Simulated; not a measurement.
# YbS2, PBE: a self-consistent calculation at fixed positions

Program: an electronic-structure code (development build), plane waves with its own PAW datasets. The system is an isolated atom, molecule or cluster in a periodic box.

## Input

Lengths are in Å, energies in eV and positions fractional. Keys for the starting density, mixing and convergence are left out.

```yaml
crystal:
  lattice:
    - [14.109921, 0.0, 0.0]
    - [0.0, 14.109921, 0.0]
    - [0.0, 0.0, 14.109921]
  atoms:
    - { symbol: Yb, position: [0.5, 0.5, 0.5], spin: -0.23 }
    - { symbol: S, position: [0.652828831, 0.5, 0.606022025] }
    - { symbol: S, position: [0.347171169, 0.5, 0.606022025] }
kpoints:
  mp_grid: { grid: [1, 1, 1], shift: [0.0, 0.0, 0.0] }
magnetization:
  spin_polarized: true
scf:
  occupations: { method: cold, width: 0.0345 }
hamiltonian:
  pseudopotentials: { kind: paw }
  xc: pbe
total_charge: 1
basis:
  ecutwfc: 420
```

## Result

- Free energy: -15591.2484 eV per cell, -5197.0828 eV per atom (its zero depends on the PAW datasets)
- Valence electrons: 35
- Spin: collinear
- Total spin moment of the cell: about -3.0 μB

Electrons near each atom are the smooth valence density's integral over a sphere (radii in Å: Yb 1.40, S 1.32). The spheres may overlap, only waves up to 11 Å⁻¹ are summed, and the values aren't ionic charges. The spin moments are the program's own, from other spheres that don't overlap.

| Atom | Electrons | Spin moment, μB |
|---|---|---|
| Yb 1 | 21.93 | -0.32 |
| S 2 | 4.90 | -0.90 |
| S 3 | 4.90 | -0.90 |

Long-wave Fourier components of the smooth valence density, as its integral over the cell times exp(-iG·r), in electrons:

| h k l | d, Å | Re | Im |
|---|---|---|---|
| 0 0 1 | 14.110 | -31.7 | 7.31 |
| 0 1 0 | 14.110 | -34.2 | 0.00 |
| 1 0 0 | 14.110 | -29.2 | 0.00 |
| 0 1 1 | 9.977 | 31.0 | -7.03 |
| 0 1 -1 | 9.977 | 31.0 | 7.03 |
| 1 0 1 | 9.977 | 27.2 | -4.12 |
| 1 0 -1 | 9.977 | 27.2 | 4.12 |
| 1 1 0 | 9.977 | 28.6 | 0.00 |
| 1 -1 0 | 9.977 | 28.6 | 0.00 |
| 1 1 1 | 8.146 | -26.7 | 3.96 |
| 1 1 -1 | 8.146 | -26.7 | -3.96 |
| 1 -1 1 | 8.146 | -26.7 | 3.96 |
| 1 -1 -1 | 8.146 | -26.7 | -3.96 |
| 0 0 2 | 7.055 | 23.9 | -10.2 |

This state isn't known to be the ground state.
